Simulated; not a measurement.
# Sc4Au4Si4, PBE: a self-consistent calculation at fixed positions

Program: an electronic-structure code (development build), plane waves with its own PAW datasets. The cell is strained, with displaced atoms. It was generated, and needn't be a real material.

## Input

Lengths are in Å, energies in eV and positions fractional. Keys for the starting density, mixing and convergence are left out.

```yaml
crystal:
  lattice:
    - [6.415689, 3.868478, -0.017497]
    - [-2.054273, 3.722483, 0.01736]
    - [4.206831, 0.089122, 6.836502]
  atoms:
    - { symbol: Sc, position: [0.251039, 0.744704, 0.500931] }
    - { symbol: Sc, position: [0.755561, 0.252283, 0.492861] }
    - { symbol: Au, position: [0.224426, 0.104364, 0.212731] }
    - { symbol: Au, position: [0.723868, 0.62, 0.211855] }
    - { symbol: Au, position: [0.438384, 0.90384, 0.790976] }
    - { symbol: Au, position: [0.933535, 0.390348, 0.789826] }
    - { symbol: Sc, position: [0.999306, 0.998251, 0.995326] }
    - { symbol: Sc, position: [0.504433, 0.498095, 0.991722] }
    - { symbol: Si, position: [0.017, 0.660205, 0.296144] }
    - { symbol: Si, position: [0.511876, 0.139539, 0.30102] }
    - { symbol: Si, position: [0.31548, 0.339296, 0.698312] }
    - { symbol: Si, position: [0.821828, 0.8435, 0.704749] }
kpoints:
  mp_grid: { grid: [3, 5, 3], shift: [0.0, 0.0, 0.5] }
magnetization:
  spin_polarized: false
scf:
  occupations: { method: fermi_dirac }
  lower_state_search: "off"
hamiltonian:
  pseudopotentials: { kind: paw }
  xc: pbe
basis:
  ecutwfc: 420
```

## Result

- Free energy: -63692.6803 eV per cell, -5307.7234 eV per atom (its zero depends on the PAW datasets)
- Energy extrapolated to zero smearing: -63692.6406 eV per cell
- Valence electrons: 136
- k-points at the start of the run: 23
- Spin: not polarised

Electrons near each atom are the smooth valence density's integral over a sphere (radii in Å: Sc 1.40, Au 1.40, Si 1.40). The spheres may overlap, only waves up to 11 Å⁻¹ are summed, and the values aren't ionic charges.

| Atom | Electrons |
|---|---|
| Sc 1 | 9.57 |
| Sc 2 | 9.54 |
| Au 3 | 18.06 |
| Au 4 | 18.07 |
| Au 5 | 18.05 |
| Au 6 | 18.10 |
| Sc 7 | 9.52 |
| Sc 8 | 9.53 |
| Si 9 | 3.46 |
| Si 10 | 3.49 |
| Si 11 | 3.46 |
| Si 12 | 3.49 |

Long-wave Fourier components of the smooth valence density, as the integral over the cell of the density times exp(-iG·r), in electrons:

| h k l | d, Å | Re | Im |
|---|---|---|---|
| 0 0 1 | 6.854 | 12.9 | 0.26 |
| 1 0 0 | 6.584 | 0.11 | 0.61 |
| 1 0 1 | 6.556 | -0.46 | 0.38 |
| 0 1 0 | 4.068 | 1.55 | 0.23 |
| 0 1 -1 | 4.048 | -1.03 | 0.70 |
| 1 0 -1 | 3.909 | -0.22 | 0.72 |
| 1 0 2 | 3.892 | -0.71 | -0.71 |
| 1 1 0 | 3.757 | -1.92 | -41.7 |
| 2 0 1 | 3.743 | -2.89 | 40.6 |
| 1 -1 1 | 3.636 | 0.88 | -42.0 |
| 0 0 2 | 3.427 | -22.7 | 2.49 |
| 1 1 1 | 3.301 | -5.19 | -11.2 |
| 2 0 0 | 3.292 | -5.53 | 12.0 |
| 1 1 -1 | 3.288 | -5.52 | -12.6 |

This state isn't known to be the ground state.
